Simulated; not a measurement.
# O6Cu3LuBa2, a composed functional: a self-consistent calculation at fixed positions

Program: an electronic-structure code (development build), plane waves with its own PAW datasets. The cell is disordered. It was generated, and needn't be a real material.

## Input

Lengths are in Å, energies in eV and positions fractional. Keys for the starting density, mixing and convergence are left out.

```yaml
crystal:
  lattice:
    - [6.313474, -0.055625, -1.481975]
    - [-0.416093, 6.055358, 1.688513]
    - [0.937534, -0.235595, 4.312573]
  atoms:
    - { symbol: O, position: [0.387819, 0.442543, 0.512966] }
    - { symbol: O, position: [0.013886, 0.822447, 0.176064] }
    - { symbol: Cu, position: [0.126486, 0.334794, 0.290556] }
    - { symbol: Cu, position: [0.322396, 0.043107, 0.42099] }
    - { symbol: Lu, position: [0.724373, 0.415451, 0.329077] }
    - { symbol: Ba, position: [0.101363, 0.628955, 0.713919] }
    - { symbol: Ba, position: [0.603821, 0.064236, 0.919626] }
    - { symbol: Cu, position: [0.886445, 0.001234, 0.448139] }
    - { symbol: O, position: [0.472407, 0.659646, 0.982268] }
    - { symbol: O, position: [0.222561, 0.940788, 0.987667] }
    - { symbol: O, position: [0.492604, 0.68313, 0.59696] }
    - { symbol: O, position: [0.766652, 0.770468, 0.183401] }
kpoints:
  mp_grid: { grid: [3, 3, 4], shift: [0.5, 0.5, 0.5] }
magnetization:
  spin_polarized: false
scf:
  occupations: { method: fermi_dirac }
  lower_state_search: "off"
hamiltonian:
  pseudopotentials: { kind: paw }
  xc: { exchange: b88, correlation: pbe }
basis:
  ecutwfc: 420
```

## Result

- Free energy: -50013.0960 eV per cell, -4167.7580 eV per atom (its zero depends on the PAW datasets)
- Energy extrapolated to zero smearing: -50013.0171 eV per cell
- Valence electrons: 138
- k-points at the start of the run: 18
- Spin: not polarised

Electrons near each atom are the smooth valence density's integral over a sphere (radii in Å: O 0.95, Cu 1.40, Lu 1.40, Ba 1.40). The spheres may overlap, only waves up to 11 Å⁻¹ are summed, and the values aren't ionic charges.

| Atom | Electrons |
|---|---|
| O 1 | 5.54 |
| O 2 | 5.65 |
| Cu 3 | 18.62 |
| Cu 4 | 18.44 |
| Lu 5 | 22.97 |
| Ba 6 | 7.53 |
| Ba 7 | 7.59 |
| Cu 8 | 18.64 |
| O 9 | 5.46 |
| O 10 | 5.57 |
| O 11 | 5.43 |
| O 12 | 5.68 |

Long-wave Fourier components of the smooth valence density, as its integral over the cell times exp(-iG·r), in electrons:

| h k l | d, Å | Re | Im |
|---|---|---|---|
| 1 0 0 | 6.427 | 6.19 | -0.10 |
| 0 1 0 | 6.122 | 6.14 | -8.57 |
| 1 -1 0 | 4.761 | 9.29 | -6.44 |
| 0 0 1 | 4.333 | -34.9 | -43.7 |
| 1 1 0 | 4.164 | 3.58 | -13.5 |
| 0 1 1 | 3.917 | -25.6 | 22.9 |
| 1 0 1 | 3.611 | 3.95 | -15.8 |
| 1 0 -1 | 3.575 | -13.0 | 13.9 |
| 1 -1 -1 | 3.464 | -0.30 | 12.7 |
| 0 1 -1 | 3.250 | 14.3 | 12.1 |
| 1 1 1 | 3.238 | -20.9 | 12.0 |
| 2 0 0 | 3.213 | -16.8 | 3.69 |
| 0 2 0 | 3.061 | 25.5 | 17.1 |
| 2 -1 0 | 3.015 | 11.1 | 13.9 |

This state isn't known to be the ground state.
